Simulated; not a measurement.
# Sb2Mg2Cu2, r2SCAN: a self-consistent calculation at fixed positions

Program: an electronic-structure code (development build), plane waves with its own PAW datasets. The cell is a slab in vacuum. It was generated, and needn't be a real material.

## Input

Lengths are in Å, energies in eV and positions fractional. Keys for the starting density, mixing and convergence are left out.

```yaml
crystal:
  lattice:
    - [4.41002, 0.0, 0.0]
    - [2.230789, 3.770741, 0.0]
    - [0.0, 0.0, 19.368228]
  atoms:
    - { symbol: Sb, position: [0.027338, 0.174778, 0.042066] }
    - { symbol: Sb, position: [0.397738, 0.416246, 0.214257] }
    - { symbol: Mg, position: [0.737974, 0.760249, 0.12865] }
    - { symbol: Mg, position: [0.078679, 0.076718, 0.31813] }
    - { symbol: Cu, position: [0.399123, 0.441748, 0.087854] }
    - { symbol: Cu, position: [0.765555, 0.752181, 0.257803] }
kpoints:
  mp_grid: { grid: [5, 5, 1], shift: [0.0, 0.5, 0.0] }
magnetization:
  spin_polarized: false
scf:
  occupations: { method: fermi_dirac }
  lower_state_search: "off"
hamiltonian:
  pseudopotentials: { kind: paw }
  xc: r2scan
basis:
  ecutwfc: 500
```

## Result

- Free energy: -30112.9613 eV per cell, -5018.8269 eV per atom (its zero depends on the PAW datasets)
- Energy extrapolated to zero smearing: -30112.9136 eV per cell
- Valence electrons: 88
- k-points at the start of the run: 13
- Spin: not polarised

Electrons near each atom are the smooth valence density's integral over a sphere (radii in Å: Sb 1.40, Mg 1.40, Cu 1.40). The spheres may overlap, only waves up to 11 Å⁻¹ are summed, and the values aren't ionic charges.

| Atom | Electrons |
|---|---|
| Sb 1 | 13.14 |
| Sb 2 | 13.25 |
| Mg 3 | 9.10 |
| Mg 4 | 8.69 |
| Cu 5 | 18.79 |
| Cu 6 | 18.64 |

Long-wave Fourier components of the smooth valence density, as its integral over the cell times exp(-iG·r), in electrons:

| h k l | d, Å | Re | Im |
|---|---|---|---|
| 0 0 1 | 19.368 | 35.5 | -63.1 |
| 0 0 2 | 9.684 | -17.3 | -30.2 |
| 0 0 3 | 6.456 | 3.96 | -2.48 |
| 0 0 4 | 4.842 | 10.3 | -25.6 |
| 0 0 5 | 3.874 | -18.2 | -26.1 |
| 1 1 0 | 3.818 | -3.53 | 8.42 |
| 1 0 0 | 3.796 | -3.17 | 2.51 |
| 0 1 0 | 3.771 | -11.7 | -0.13 |
| 1 1 1 | 3.746 | 14.6 | 14.5 |
| 1 1 -1 | 3.746 | -4.82 | -1.89 |
| 1 0 1 | 3.725 | 0.56 | -0.21 |
| 1 0 -1 | 3.725 | -12.7 | -9.96 |
| 0 1 1 | 3.701 | -4.71 | -0.39 |
| 0 1 -1 | 3.701 | -20.2 | -17.5 |

This state isn't known to be the ground state.
